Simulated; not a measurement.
# Bi2Ag6Ge3, LDA: a self-consistent calculation at fixed positions

Program: an electronic-structure code (development build), plane waves with its own PAW datasets. The cell is a known structure type with other elements put in, then strained and with its atoms displaced. It was generated, and needn't be a real material.

## Input

Lengths are in Å, energies in eV and positions fractional. Keys for the starting density, mixing and convergence are left out.

```yaml
crystal:
  lattice:
    - [1.829554, 3.272978, -0.006168]
    - [-1.900411, 3.313888, -0.004041]
    - [0.013345, -2.224091, 18.245798]
  atoms:
    - { symbol: Bi, position: [0.991469, 0.005547, 0.001264] }
    - { symbol: Ag, position: [0.095925, 0.094819, 0.264999] }
    - { symbol: Ag, position: [0.364862, 0.368617, 0.086584] }
    - { symbol: Ag, position: [0.640713, 0.629736, 0.914333] }
    - { symbol: Bi, position: [0.274788, 0.278192, 0.827311] }
    - { symbol: Ag, position: [0.928625, 0.912615, 0.73671] }
    - { symbol: Ag, position: [0.815084, 0.807525, 0.437011] }
    - { symbol: Ge, position: [0.725158, 0.721141, 0.175862] }
    - { symbol: Ge, position: [0.453946, 0.434252, 0.348018] }
    - { symbol: Ag, position: [0.176626, 0.187354, 0.567131] }
    - { symbol: Ge, position: [0.542237, 0.549884, 0.649028] }
kpoints:
  mp_grid: { grid: [6, 6, 1], shift: [0.0, 0.0, 0.0] }
magnetization:
  spin_polarized: false
scf:
  occupations: { method: gaussian, width: 0.2705 }
  lower_state_search: "off"
hamiltonian:
  pseudopotentials: { kind: paw }
  xc: lda
basis:
  ecutwfc: 420
```

## Result

- Free energy: -81562.8590 eV per cell, -7414.8054 eV per atom (its zero depends on the PAW datasets)
- Energy extrapolated to zero smearing: -81562.7744 eV per cell
- Valence electrons: 186
- k-points at the start of the run: 20
- Spin: not polarised

Electrons near each atom are the smooth valence density's integral over a sphere (radii in Å: Bi 1.40, Ag 1.40, Ge 1.40). The spheres may overlap, only waves up to 11 Å⁻¹ are summed, and the values aren't ionic charges.

| Atom | Electrons |
|---|---|
| Bi 1 | 13.14 |
| Ag 2 | 18.19 |
| Ag 3 | 18.34 |
| Ag 4 | 18.51 |
| Bi 5 | 13.08 |
| Ag 6 | 18.27 |
| Ag 7 | 17.97 |
| Ge 8 | 12.82 |
| Ge 9 | 12.84 |
| Ag 10 | 18.01 |
| Ge 11 | 12.87 |

Long-wave Fourier components of the smooth valence density, as its integral over the cell times exp(-iG·r), in electrons:

| h k l | d, Å | Re | Im |
|---|---|---|---|
| 0 0 1 | 18.242 | 5.97 | 0.74 |
| 0 0 2 | 9.121 | -4.19 | -0.01 |
| 0 0 3 | 6.081 | 7.33 | 1.42 |
| 0 0 4 | 4.561 | -5.11 | -0.49 |
| 0 0 5 | 3.648 | -1.97 | -0.39 |
| 1 1 -1 | 3.288 | 2.11 | -3.77 |
| 0 1 0 | 3.270 | 0.48 | -0.25 |
| 1 1 0 | 3.268 | -2.23 | -1.32 |
| 0 1 -1 | 3.253 | -4.45 | -0.15 |
| 1 0 0 | 3.209 | 3.13 | 0.57 |
| 1 1 -2 | 3.204 | -9.09 | 1.73 |
| 1 0 -1 | 3.194 | -6.23 | -0.64 |
| 0 1 1 | 3.185 | -12.4 | 1.18 |
| 1 1 1 | 3.151 | 6.12 | 4.42 |

This state isn't known to be the ground state.
